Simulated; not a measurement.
# DyAgK2F6, r2SCAN: a self-consistent calculation at fixed positions

Program: an electronic-structure code (development build), plane waves with its own PAW datasets. The cell is a known structure type with other elements put in, at an estimated volume. It was generated, and needn't be a real material.

## Input

Lengths are in Å, energies in eV and positions fractional. Keys for the starting density, mixing and convergence are left out.

```yaml
crystal:
  lattice:
    - [0.0, 4.56791749, 4.56791749]
    - [4.56791749, 0.0, 4.56791749]
    - [4.56791749, 4.56791749, 0.0]
  atoms:
    - { symbol: Dy, position: [0.0, 0.0, 0.0], spin: 5.0 }
    - { symbol: Ag, position: [0.5, 0.5, 0.5] }
    - { symbol: K, position: [0.25, 0.25, 0.25] }
    - { symbol: K, position: [0.75, 0.75, 0.75] }
    - { symbol: F, position: [0.755039633, 0.244960367, 0.244960367] }
    - { symbol: F, position: [0.244960367, 0.755039633, 0.755039633] }
    - { symbol: F, position: [0.244960367, 0.755039633, 0.244960367] }
    - { symbol: F, position: [0.755039633, 0.244960367, 0.755039633] }
    - { symbol: F, position: [0.244960367, 0.244960367, 0.755039633] }
    - { symbol: F, position: [0.755039633, 0.755039633, 0.244960367] }
kpoints:
  mp_grid: { grid: [4, 4, 4], shift: [0.0, 0.0, 0.0] }
magnetization:
  spin_polarized: true
scf:
  occupations: { method: fermi_dirac, width: 0.0435 }
hamiltonian:
  pseudopotentials: { kind: paw }
  xc: r2scan
basis:
  ecutwfc: 500
```

## Result

- Free energy: -26178.8562 eV per cell, -2617.8856 eV per atom (its zero depends on the PAW datasets)
- Energy extrapolated to zero smearing: -26178.8562 eV per cell
- Valence electrons: 99
- k-points at the start of the run: 36 (the crystal's symmetry wasn't imposed)
- Spin: collinear
- Total spin moment of the cell: about 5.0 μB

Electrons near each atom are the smooth valence density's integral over a sphere (radii in Å: Dy 1.40, Ag 1.40, K 1.40, F 0.96). The spheres may overlap, only waves up to 11 Å⁻¹ are summed, and the values aren't ionic charges. The spin moments are the program's own, from other spheres that don't overlap.

| Atom | Electrons | Spin moment, μB |
|---|---|---|
| Dy 1 | 17.77 | 4.88 |
| Ag 2 | 17.93 | 0.02 |
| K 3 | 7.77 | 0.00 |
| K 4 | 7.77 | 0.00 |
| F 5 | 6.72 | 0.01 |
| F 6 | 6.72 | 0.01 |
| F 7 | 6.72 | 0.01 |
| F 8 | 6.72 | 0.01 |
| F 9 | 6.72 | 0.01 |
| F 10 | 6.72 | 0.01 |

Long-wave Fourier components of the smooth valence density, as its integral over the cell times exp(-iG·r), in electrons:

| h k l | d, Å | Re | Im |
|---|---|---|---|
| 0 0 1 | 5.275 | 1.26 | 0.00 |
| 0 1 0 | 5.275 | 1.26 | 0.00 |
| 1 0 0 | 5.275 | 1.26 | 0.00 |
| 1 1 1 | 5.275 | 1.26 | 0.00 |
| 0 1 1 | 4.568 | 31.0 | 0.00 |
| 1 0 1 | 4.568 | 31.0 | 0.00 |
| 1 1 0 | 4.568 | 31.0 | 0.00 |
| 1 2 1 | 3.230 | 25.7 | 0.00 |
| 2 1 1 | 3.230 | 25.7 | 0.00 |
| 0 1 -1 | 3.230 | 25.7 | 0.00 |
| 1 0 -1 | 3.230 | 25.7 | 0.00 |
| 1 1 2 | 3.230 | 25.7 | 0.00 |
| 1 -1 0 | 3.230 | 25.7 | 0.00 |
| 0 1 2 | 2.755 | -0.50 | 0.00 |

This state isn't known to be the ground state. An open f shell has many self-consistent states, and a run often ends in a higher one.
